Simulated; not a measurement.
# K2Ti4Zn8, PBE: a self-consistent calculation at fixed positions

Program: an electronic-structure code (development build), plane waves with its own PAW datasets. The cell is a known structure type with other elements put in, at an estimated volume. It was generated, and needn't be a real material.

## Input

Lengths are in Å, energies in eV and positions fractional. Keys for the starting density, mixing and convergence are left out.

```yaml
crystal:
  lattice:
    - [0.0, 5.09442, 5.09442]
    - [5.09442, 0.0, 5.09442]
    - [5.09442, 5.09442, 0.0]
  atoms:
    - { symbol: K, position: [0.0, 0.0, 0.0] }
    - { symbol: K, position: [0.25, 0.25, 0.25] }
    - { symbol: Ti, position: [0.625, 0.625, 0.625] }
    - { symbol: Ti, position: [0.125, 0.625, 0.625] }
    - { symbol: Ti, position: [0.625, 0.625, 0.125] }
    - { symbol: Ti, position: [0.625, 0.125, 0.625] }
    - { symbol: Zn, position: [0.39, 0.39, 0.39] }
    - { symbol: Zn, position: [0.42, 0.86, 0.86] }
    - { symbol: Zn, position: [0.39, 0.39, 0.83] }
    - { symbol: Zn, position: [0.86, 0.42, 0.86] }
    - { symbol: Zn, position: [0.83, 0.39, 0.39] }
    - { symbol: Zn, position: [0.86, 0.86, 0.86] }
    - { symbol: Zn, position: [0.39, 0.83, 0.39] }
    - { symbol: Zn, position: [0.86, 0.86, 0.42] }
kpoints:
  mp_grid: { grid: [3, 3, 3], shift: [0.0, 0.0, 0.0] }
magnetization:
  spin_polarized: false
scf:
  occupations: { method: gaussian, width: 0.0611 }
  lower_state_search: "off"
hamiltonian:
  pseudopotentials: { kind: paw }
  xc: pbe
basis:
  ecutwfc: 420
```

## Result

- Free energy: -39611.9040 eV per cell, -2829.4217 eV per atom (its zero depends on the PAW datasets)
- Energy extrapolated to zero smearing: -39611.8838 eV per cell
- Valence electrons: 162
- k-points at the start of the run: 4
- Spin: not polarised

Electrons near each atom are the smooth valence density's integral over a sphere (radii in Å: K 1.40, Ti 1.40, Zn 1.40). The spheres may overlap, only waves up to 11 Å⁻¹ are summed, and the values aren't ionic charges.

| Atom | Electrons |
|---|---|
| K 1 | 8.20 |
| K 2 | 8.20 |
| Ti 3 | 11.15 |
| Ti 4 | 11.15 |
| Ti 5 | 11.15 |
| Ti 6 | 11.15 |
| Zn 7 | 11.53 |
| Zn 8 | 11.53 |
| Zn 9 | 11.53 |
| Zn 10 | 11.53 |
| Zn 11 | 11.53 |
| Zn 12 | 11.53 |
| Zn 13 | 11.53 |
| Zn 14 | 11.53 |

Long-wave Fourier components of the smooth valence density, as its integral over the cell times exp(-iG·r), in electrons:

| h k l | d, Å | Re | Im |
|---|---|---|---|
| 0 0 1 | 5.883 | -15.8 | 15.8 |
| 0 1 0 | 5.883 | -15.8 | 15.8 |
| 1 0 0 | 5.883 | -15.8 | 15.8 |
| 1 1 1 | 5.883 | -15.8 | -15.8 |
| 1 2 1 | 3.602 | 14.0 | 0.00 |
| 2 1 1 | 3.602 | 14.0 | 0.00 |
| 0 1 -1 | 3.602 | 14.0 | 0.00 |
| 1 0 -1 | 3.602 | 14.0 | 0.00 |
| 1 1 2 | 3.602 | 14.0 | 0.00 |
| 1 -1 0 | 3.602 | 14.0 | 0.00 |
| 0 1 2 | 3.072 | 13.1 | 13.1 |
| 0 2 1 | 3.072 | 13.1 | 13.1 |
| 1 0 2 | 3.072 | 13.1 | 13.1 |
| 1 1 -1 | 3.072 | 13.1 | -13.1 |

This state isn't known to be the ground state.
